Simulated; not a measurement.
# CuPb, HSE06: a self-consistent calculation at fixed positions

Program: an electronic-structure code (development build), plane waves with its own PAW datasets. The cell is a known structure type with other elements put in, at an estimated volume. It was generated, and needn't be a real material.

## Input

Lengths are in Å, energies in eV and positions fractional. Keys for the starting density, mixing and convergence are left out.

```yaml
crystal:
  lattice:
    - [0.0, 2.79407972, 2.79407972]
    - [2.79407972, 0.0, 2.79407972]
    - [2.79407972, 2.79407972, 0.0]
  atoms:
    - { symbol: Cu, position: [0.0, 0.0, 0.0], spin: 1.0 }
    - { symbol: Pb, position: [0.25, 0.25, 0.25] }
kpoints:
  mp_grid: { grid: [3, 3, 3], shift: [0, 0, 0] }
magnetization:
  spin_polarized: true
scf:
  occupations: { method: fermi_dirac, width: 0.0118 }
hamiltonian:
  pseudopotentials: { kind: paw }
  xc: hse06
basis:
  ecutwfc: 420
```

## Result

The hybrid ran on the mesh above. Its free energy and density were then corrected to a 6×6×6 mesh, by adding the change that a PBE run showed between the two meshes.

- Free energy: -18532.5478 eV per cell, -9266.2739 eV per atom (its zero depends on the PAW datasets)
- Valence electrons: 33
- Spin: collinear
- Total spin moment of the cell: about 0.1 μB

Electrons near each atom are the smooth valence density's integral over a sphere (radii in Å: Cu 1.40, Pb 1.40). The spheres may overlap, only waves up to 11 Å⁻¹ are summed, and the values aren't ionic charges. The spin moments are the program's own, from other spheres that don't overlap.

| Atom | Electrons | Spin moment, μB |
|---|---|---|
| Cu 1 | 18.90 | 0.02 |
| Pb 2 | 12.26 | 0.03 |

Long-wave Fourier components of the smooth valence density, as its integral over the cell times exp(-iG·r), in electrons:

| h k l | d, Å | Re | Im |
|---|---|---|---|
| 0 0 1 | 3.226 | 15.1 | -7.99 |
| 0 1 0 | 3.226 | 15.1 | -7.99 |
| 1 0 0 | 3.226 | 15.1 | -7.99 |
| 1 1 1 | 3.226 | 15.1 | 7.99 |
| 0 1 1 | 2.794 | 7.25 | 0.00 |
| 1 0 1 | 2.794 | 7.22 | 0.00 |
| 1 1 0 | 2.794 | 7.14 | 0.00 |
| 1 2 1 | 1.976 | 15.5 | 0.00 |
| 2 1 1 | 1.976 | 15.5 | 0.00 |
| 0 1 -1 | 1.976 | 15.5 | 0.00 |
| 1 0 -1 | 1.976 | 15.5 | 0.00 |
| 1 1 2 | 1.976 | 15.5 | 0.00 |
| 1 -1 0 | 1.976 | 15.5 | 0.00 |
| 0 1 2 | 1.685 | 9.80 | 3.01 |

This state isn't known to be the ground state.
